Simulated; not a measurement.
# Nb4Ni2Se10, PBE: a self-consistent calculation at fixed positions

Program: an electronic-structure code (development build), plane waves with its own PAW datasets. The cell is disordered. It was generated, and needn't be a real material.

## Input

Lengths are in Å, energies in eV and positions fractional. Keys for the starting density, mixing and convergence are left out.

```yaml
crystal:
  lattice:
    - [6.767049, 0.134449, -0.604402]
    - [-1.098768, 6.621328, 0.042887]
    - [-0.141822, -0.914516, 7.043372]
  atoms:
    - { symbol: Nb, position: [0.396311, 0.21119, 0.19853] }
    - { symbol: Nb, position: [0.737349, 0.998096, 0.359346] }
    - { symbol: Nb, position: [0.341805, 0.656463, 0.156013] }
    - { symbol: Nb, position: [0.004172, 0.903017, 0.045631] }
    - { symbol: Ni, position: [0.063259, 0.354254, 0.445404] }
    - { symbol: Ni, position: [0.729912, 0.5084, 0.383287] }
    - { symbol: Se, position: [0.438816, 0.780635, 0.555718] }
    - { symbol: Se, position: [0.770146, 0.251241, 0.715765] }
    - { symbol: Se, position: [0.623376, 0.999039, 0.929698] }
    - { symbol: Se, position: [0.157451, 0.991213, 0.43305] }
    - { symbol: Se, position: [0.118501, 0.62459, 0.74793] }
    - { symbol: Se, position: [0.268788, 0.002757, 0.783341] }
    - { symbol: Se, position: [0.462829, 0.507515, 0.780377] }
    - { symbol: Se, position: [0.8084, 0.789176, 0.6735] }
    - { symbol: Se, position: [0.117286, 0.307271, 0.912681] }
    - { symbol: Se, position: [0.846412, 0.486376, 0.048136] }
kpoints:
  mp_grid: { grid: [3, 3, 3], shift: [0.5, 0.5, 0.0] }
magnetization:
  spin_polarized: false
scf:
  occupations: { method: fermi_dirac }
  lower_state_search: "off"
hamiltonian:
  pseudopotentials: { kind: paw }
  xc: pbe
basis:
  ecutwfc: 420
```

## Result

- Free energy: -84570.4918 eV per cell, -5285.6557 eV per atom (its zero depends on the PAW datasets)
- Energy extrapolated to zero smearing: -84570.2516 eV per cell
- Valence electrons: 248
- k-points at the start of the run: 14
- Spin: not polarised

Electrons near each atom are the smooth valence density's integral over a sphere (radii in Å: Nb 1.40, Ni 1.38, Se 1.40). The spheres may overlap, only waves up to 11 Å⁻¹ are summed, and the values aren't ionic charges.

| Atom | Electrons |
|---|---|
| Nb 1 | 11.03 |
| Nb 2 | 11.03 |
| Nb 3 | 10.96 |
| Nb 4 | 11.18 |
| Ni 5 | 17.22 |
| Ni 6 | 17.27 |
| Se 7 | 15.17 |
| Se 8 | 15.03 |
| Se 9 | 15.09 |
| Se 10 | 15.10 |
| Se 11 | 15.21 |
| Se 12 | 15.26 |
| Se 13 | 14.95 |
| Se 14 | 15.18 |
| Se 15 | 15.22 |
| Se 16 | 14.97 |

Long-wave Fourier components of the smooth valence density, as its integral over the cell times exp(-iG·r), in electrons:

| h k l | d, Å | Re | Im |
|---|---|---|---|
| 0 0 1 | 6.995 | -6.69 | 30.3 |
| 1 0 0 | 6.668 | 13.8 | 0.10 |
| 0 1 0 | 6.581 | -5.00 | 2.99 |
| 1 0 -1 | 5.173 | -6.95 | -3.62 |
| 0 1 -1 | 5.154 | 10.4 | -12.2 |
| 1 -1 0 | 5.108 | -9.66 | 4.83 |
| 1 0 1 | 4.541 | 4.25 | -5.35 |
| 0 1 1 | 4.498 | -10.5 | -7.33 |
| 1 1 0 | 4.350 | -7.95 | -26.3 |
| 1 -1 1 | 4.136 | -16.6 | -13.8 |
| 1 -1 -1 | 4.114 | 8.45 | 5.28 |
| 1 1 -1 | 4.022 | 3.79 | 22.9 |
| 0 0 2 | 3.498 | -3.05 | 23.4 |
| 1 1 1 | 3.435 | -17.7 | 29.9 |

This state isn't known to be the ground state.
